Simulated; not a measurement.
# Be15, a composed functional: a self-consistent calculation at fixed positions

Program: an electronic-structure code (development build), plane waves with its own PAW datasets. The cell is a known structure type with other elements put in, at an estimated volume, with no exact symmetry. It was generated, and needn't be a real material.

## Input

Lengths are in Å, energies in eV and positions fractional. Keys for the starting density, mixing and convergence are left out.

```yaml
crystal:
  lattice:
    - [4.1757516, -0.00682894, 0.00397066]
    - [-1.90474157, 7.06128912, 0.00338671]
    - [-0.74814694, -0.15051929, 4.08362631]
  atoms:
    - { symbol: Be, position: [0.734192, 0.365255, 0.180586] }
    - { symbol: Be, position: [0.240516, 0.623418, 0.787648] }
    - { symbol: Be, position: [0.034879, 0.008935, 0.996694] }
    - { symbol: Be, position: [0.916971, 0.118505, 0.47874] }
    - { symbol: Be, position: [0.111624, 0.877015, 0.512906] }
    - { symbol: Be, position: [0.837206, 0.406918, 0.678969] }
    - { symbol: Be, position: [0.138485, 0.584287, 0.298748] }
    - { symbol: Be, position: [0.156066, 0.311313, 0.040948] }
    - { symbol: Be, position: [0.840461, 0.667039, 0.964138] }
    - { symbol: Be, position: [0.526444, 0.131442, 0.828091] }
    - { symbol: Be, position: [0.456863, 0.870356, 0.134137] }
    - { symbol: Be, position: [0.428437, 0.119518, 0.349487] }
    - { symbol: Be, position: [0.581729, 0.866435, 0.675147] }
    - { symbol: Be, position: [0.306706, 0.377605, 0.569726] }
    - { symbol: Be, position: [0.692446, 0.640849, 0.426064] }
kpoints:
  mp_grid: { grid: [5, 3, 5], shift: [0.0, 0.0, 0.5] }
magnetization:
  spin_polarized: false
scf:
  occupations: { method: fermi_dirac, width: 0.1149 }
  lower_state_search: "off"
hamiltonian:
  pseudopotentials: { kind: paw }
  xc: { exchange: slater, correlation: none }
basis:
  ecutwfc: 420
```

## Result

- Free energy: -1219.6726 eV per cell, -81.3115 eV per atom (its zero depends on the PAW datasets)
- Energy extrapolated to zero smearing: -1219.6242 eV per cell
- Valence electrons: 30
- k-points at the start of the run: 38
- Spin: not polarised

Electrons near each atom are the smooth valence density's integral over a sphere (radii in Å: Be 1.31). The spheres may overlap, only waves up to 11 Å⁻¹ are summed, and the values aren't ionic charges.

| Atom | Electrons |
|---|---|
| Be 1 | 2.43 |
| Be 2 | 2.50 |
| Be 3 | 2.29 |
| Be 4 | 2.28 |
| Be 5 | 2.35 |
| Be 6 | 2.57 |
| Be 7 | 2.63 |
| Be 8 | 2.30 |
| Be 9 | 2.35 |
| Be 10 | 2.33 |
| Be 11 | 2.26 |
| Be 12 | 2.69 |
| Be 13 | 2.58 |
| Be 14 | 2.41 |
| Be 15 | 2.37 |

Long-wave Fourier components of the smooth valence density, as its integral over the cell times exp(-iG·r), in electrons:

| h k l | d, Å | Re | Im |
|---|---|---|---|
| 0 1 0 | 7.053 | -0.16 | -0.09 |
| 0 0 1 | 4.084 | -0.94 | 0.16 |
| 1 0 0 | 3.962 | 0.48 | -0.35 |
| 1 -1 0 | 3.925 | -1.40 | -0.39 |
| 0 1 -1 | 3.592 | 0.48 | -0.05 |
| 0 2 0 | 3.527 | 0.36 | -0.22 |
| 0 1 1 | 3.480 | -0.21 | -0.05 |
| 1 0 -1 | 3.145 | 0.55 | 0.16 |
| 1 1 0 | 3.121 | -1.25 | -0.32 |
| 1 -1 -1 | 3.088 | 0.48 | -0.07 |
| 1 -2 0 | 3.067 | 0.63 | -0.03 |
| 0 2 -1 | 2.719 | 0.11 | 0.03 |
| 1 1 -1 | 2.696 | 0.06 | -0.25 |
| 1 -1 1 | 2.628 | -0.91 | -0.13 |

This state isn't known to be the ground state.
